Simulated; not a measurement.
# Rb3Cl6Sc, a composed functional: a self-consistent calculation at fixed positions

Program: an electronic-structure code (development build), plane waves with its own PAW datasets. The cell is strained, with displaced atoms. It was generated, and needn't be a real material.

## Input

Lengths are in Å, energies in eV and positions fractional. Keys for the starting density, mixing and convergence are left out.

```yaml
crystal:
  lattice:
    - [-0.064164, 5.002679, 4.967649]
    - [5.188076, -0.337937, 5.241422]
    - [4.979387, 5.067763, -0.129248]
  atoms:
    - { symbol: Rb, position: [0.250272, 0.199884, 0.293902] }
    - { symbol: Rb, position: [0.783036, 0.805778, 0.708729] }
    - { symbol: Rb, position: [0.487812, 0.526739, 0.457676] }
    - { symbol: Cl, position: [0.189257, 0.833046, 0.768749] }
    - { symbol: Cl, position: [0.785017, 0.223082, 0.752825] }
    - { symbol: Cl, position: [0.775209, 0.19858, 0.250667] }
    - { symbol: Cl, position: [0.237773, 0.800104, 0.226792] }
    - { symbol: Cl, position: [0.843009, 0.762452, 0.177319] }
    - { symbol: Cl, position: [0.227961, 0.285184, 0.713526] }
    - { symbol: Sc, position: [0.990207, 0.012575, 0.990746] }
kpoints:
  mp_grid: { grid: [3, 3, 3], shift: [0.0, 0.0, 0.0] }
magnetization:
  spin_polarized: false
scf:
  occupations: { method: tetrahedron }
  lower_state_search: "off"
hamiltonian:
  pseudopotentials: { kind: paw }
  xc: { exchange: slater, correlation: lyp }
basis:
  ecutwfc: 420
```

## Result

- Free energy: -17633.1712 eV per cell, -1763.3171 eV per atom (its zero depends on the PAW datasets)
- Valence electrons: 80
- k-points at the start of the run: 14
- Spin: not polarised

Electrons near each atom are the smooth valence density's integral over a sphere (radii in Å: Rb 1.40, Cl 1.28, Sc 1.40). The spheres may overlap, only waves up to 11 Å⁻¹ are summed, and the values aren't ionic charges.

| Atom | Electrons |
|---|---|
| Rb 1 | 7.42 |
| Rb 2 | 7.42 |
| Rb 3 | 7.65 |
| Cl 4 | 6.42 |
| Cl 5 | 6.25 |
| Cl 6 | 6.27 |
| Cl 7 | 6.26 |
| Cl 8 | 6.34 |
| Cl 9 | 6.22 |
| Sc 10 | 10.60 |

Long-wave Fourier components of the smooth valence density, as its integral over the cell times exp(-iG·r), in electrons:

| h k l | d, Å | Re | Im |
|---|---|---|---|
| 0 1 0 | 6.275 | 13.8 | -0.27 |
| 0 0 1 | 5.946 | 1.43 | -0.79 |
| 1 0 0 | 5.851 | 12.4 | -0.88 |
| 1 1 1 | 5.755 | 4.18 | -0.80 |
| 1 0 1 | 5.187 | 12.9 | 6.73 |
| 1 1 0 | 5.156 | 15.6 | 3.16 |
| 0 1 1 | 5.109 | 14.3 | 4.39 |
| 0 1 -1 | 3.805 | 12.8 | 1.90 |
| 1 -1 0 | 3.737 | 15.7 | -0.63 |
| 1 2 1 | 3.676 | 14.2 | -0.23 |
| 1 0 -1 | 3.585 | 15.5 | -0.27 |
| 1 1 2 | 3.550 | 12.8 | 5.22 |
| 2 1 1 | 3.525 | 14.3 | 3.41 |
| 1 -1 1 | 3.246 | -3.07 | -0.67 |

This state isn't known to be the ground state.
